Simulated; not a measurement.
# F6SrNaNi2, PBE +U: a self-consistent calculation at fixed positions

Program: an electronic-structure code (development build), plane waves with its own PAW datasets. The cell is a crystal's, with a point defect. It was generated, and needn't be a real material.

## Input

Lengths are in Å, energies in eV and positions fractional. Keys for the starting density, mixing and convergence are left out.

```yaml
crystal:
  lattice:
    - [3.109944, -0.004199, -0.00209]
    - [1.561951, -5.182106, -0.008273]
    - [0.005111, -0.010638, -7.615279]
  atoms:
    - { symbol: F, position: [0.918825, 0.165308, 0.750751] }
    - { symbol: F, position: [0.078145, 0.857849, 0.249178] }
    - { symbol: F, position: [0.635959, 0.727534, 0.947598] }
    - { symbol: F, position: [0.381687, 0.242167, 0.446693] }
    - { symbol: F, position: [0.39071, 0.260305, 0.044972] }
    - { symbol: F, position: [0.599484, 0.768777, 0.549593] }
    - { symbol: Sr, position: [0.280641, 0.460239, 0.76106] }
    - { symbol: Na, position: [0.770132, 0.513887, 0.238498] }
    - { symbol: Ni, position: [0.015181, 0.996404, 0.003331] }
    - { symbol: Ni, position: [0.006746, 0.00573, 0.4917] }
kpoints:
  mp_grid: { grid: [6, 4, 3], shift: [0.0, 0.5, 0.0] }
magnetization:
  spin_polarized: true
scf:
  occupations: { method: fermi_dirac }
hamiltonian:
  pseudopotentials: { kind: paw }
  xc: pbe
  hubbard:
    projectors: all-electron-ortho-atomic
    sites: [{ species: Ni, l: d, u: 2.7, j: 0.89 }]
total_charge: -1
basis:
  ecutwfc: 420
```

## Result

- Free energy: -21554.6224 eV per cell, -2155.4622 eV per atom (its zero depends on the PAW datasets)
- Energy extrapolated to zero smearing: -21554.5858 eV per cell
- Valence electrons: 98
- k-points at the start of the run: 36
- Spin: collinear
- Total spin moment of the cell: about 2.2 μB

Electrons near each atom are the smooth valence density's integral over a sphere (radii in Å: F 0.96, Sr 1.40, Na 1.40, Ni 1.38). The spheres may overlap, only waves up to 11 Å⁻¹ are summed, and the values aren't ionic charges. The spin moments are the program's own, from other spheres that don't overlap.

| Atom | Electrons | Spin moment, μB |
|---|---|---|
| F 1 | 6.82 | 0.02 |
| F 2 | 6.76 | 0.03 |
| F 3 | 6.75 | 0.01 |
| F 4 | 6.75 | 0.03 |
| F 5 | 6.75 | 0.01 |
| F 6 | 6.74 | 0.03 |
| Sr 7 | 8.33 | 0.00 |
| Na 8 | 8.31 | 0.00 |
| Ni 9 | 17.70 | 0.93 |
| Ni 10 | 17.92 | 1.05 |

Long-wave Fourier components of the smooth valence density, as its integral over the cell times exp(-iG·r), in electrons:

| h k l | d, Å | Re | Im |
|---|---|---|---|
| 0 0 1 | 7.615 | 1.40 | -1.00 |
| 0 1 0 | 5.180 | 24.6 | -1.91 |
| 0 1 1 | 4.289 | 1.66 | -0.10 |
| 0 1 -1 | 4.277 | -7.91 | 1.49 |
| 0 0 2 | 3.808 | 24.3 | 1.39 |
| 0 1 2 | 3.072 | 32.9 | 1.26 |
| 0 1 -2 | 3.064 | 31.5 | -0.04 |
| 1 1 0 | 2.981 | 20.9 | -4.40 |
| 1 0 0 | 2.976 | 20.4 | 0.40 |
| 1 1 1 | 2.778 | -0.30 | 0.21 |
| 1 1 -1 | 2.774 | 1.64 | 0.69 |
| 1 0 1 | 2.773 | 1.60 | -2.18 |
| 1 0 -1 | 2.772 | -0.49 | 3.10 |
| 0 2 0 | 2.590 | 11.5 | 0.87 |

This state isn't known to be the ground state.
